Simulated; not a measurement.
# Ba4F7, RPBE: a self-consistent calculation at fixed positions

Program: an electronic-structure code (development build), plane waves with its own PAW datasets. The cell is a crystal's, with a point defect. It was generated, and needn't be a real material.

## Input

Lengths are in Å, energies in eV and positions fractional. Keys for the starting density, mixing and convergence are left out.

```yaml
crystal:
  lattice:
    - [-3.005215, -0.04323, 3.045025]
    - [3.053772, -6.119232, 3.180041]
    - [3.068833, 6.047834, 3.022183]
  atoms:
    - { symbol: Ba, position: [0.023731, 0.9564, 0.971669] }
    - { symbol: Ba, position: [0.98361, 0.485413, 0.491765] }
    - { symbol: Ba, position: [0.558531, 0.997987, 0.485569] }
    - { symbol: Ba, position: [0.456389, 0.486568, 0.017417] }
    - { symbol: F, position: [0.016693, 0.112937, 0.361619] }
    - { symbol: F, position: [0.031277, 0.656127, 0.840757] }
    - { symbol: F, position: [0.488676, 0.618683, 0.404333] }
    - { symbol: F, position: [0.959306, 0.351458, 0.093905] }
    - { symbol: F, position: [0.053822, 0.868557, 0.603105] }
    - { symbol: F, position: [0.504906, 0.378642, 0.622306] }
    - { symbol: F, position: [0.473644, 0.813692, 0.086358] }
kpoints:
  mp_grid: { grid: [4, 3, 3], shift: [0.0, 0.0, 0.0] }
magnetization:
  spin_polarized: false
scf:
  occupations: { method: fermi_dirac }
  lower_state_search: "off"
hamiltonian:
  pseudopotentials: { kind: paw }
  xc: rpbe
basis:
  ecutwfc: 420
```

## Result

- Free energy: -29528.3821 eV per cell, -2684.3984 eV per atom (its zero depends on the PAW datasets)
- Energy extrapolated to zero smearing: -29528.3367 eV per cell
- Valence electrons: 89
- k-points at the start of the run: 19
- Spin: not polarised

Electrons near each atom are the smooth valence density's integral over a sphere (radii in Å: Ba 1.40, F 0.96). The spheres may overlap, only waves up to 11 Å⁻¹ are summed, and the values aren't ionic charges.

| Atom | Electrons |
|---|---|
| Ba 1 | 7.52 |
| Ba 2 | 7.44 |
| Ba 3 | 7.41 |
| Ba 4 | 7.44 |
| F 5 | 6.73 |
| F 6 | 6.78 |
| F 7 | 6.74 |
| F 8 | 6.72 |
| F 9 | 6.73 |
| F 10 | 6.72 |
| F 11 | 6.75 |

Long-wave Fourier components of the smooth valence density, as its integral over the cell times exp(-iG·r), in electrons:

| h k l | d, Å | Re | Im |
|---|---|---|---|
| 0 1 0 | 7.139 | -5.45 | 7.72 |
| 0 0 1 | 7.030 | -5.27 | -2.23 |
| 0 1 -1 | 6.082 | 2.80 | 6.31 |
| 0 1 1 | 4.357 | -7.51 | 1.24 |
| 1 0 0 | 4.277 | 6.11 | -3.49 |
| 1 1 0 | 3.706 | 12.9 | -4.24 |
| 0 2 -1 | 3.699 | -2.00 | 7.74 |
| 1 0 -1 | 3.656 | 1.68 | -6.36 |
| 0 1 -2 | 3.654 | 3.76 | 0.27 |
| 1 0 1 | 3.652 | 5.40 | 2.16 |
| 1 -1 0 | 3.634 | 3.31 | 3.25 |
| 0 2 0 | 3.569 | 10.6 | 8.57 |
| 1 1 -1 | 3.532 | 19.7 | -5.77 |
| 0 0 2 | 3.515 | 23.2 | -3.65 |

This state isn't known to be the ground state.
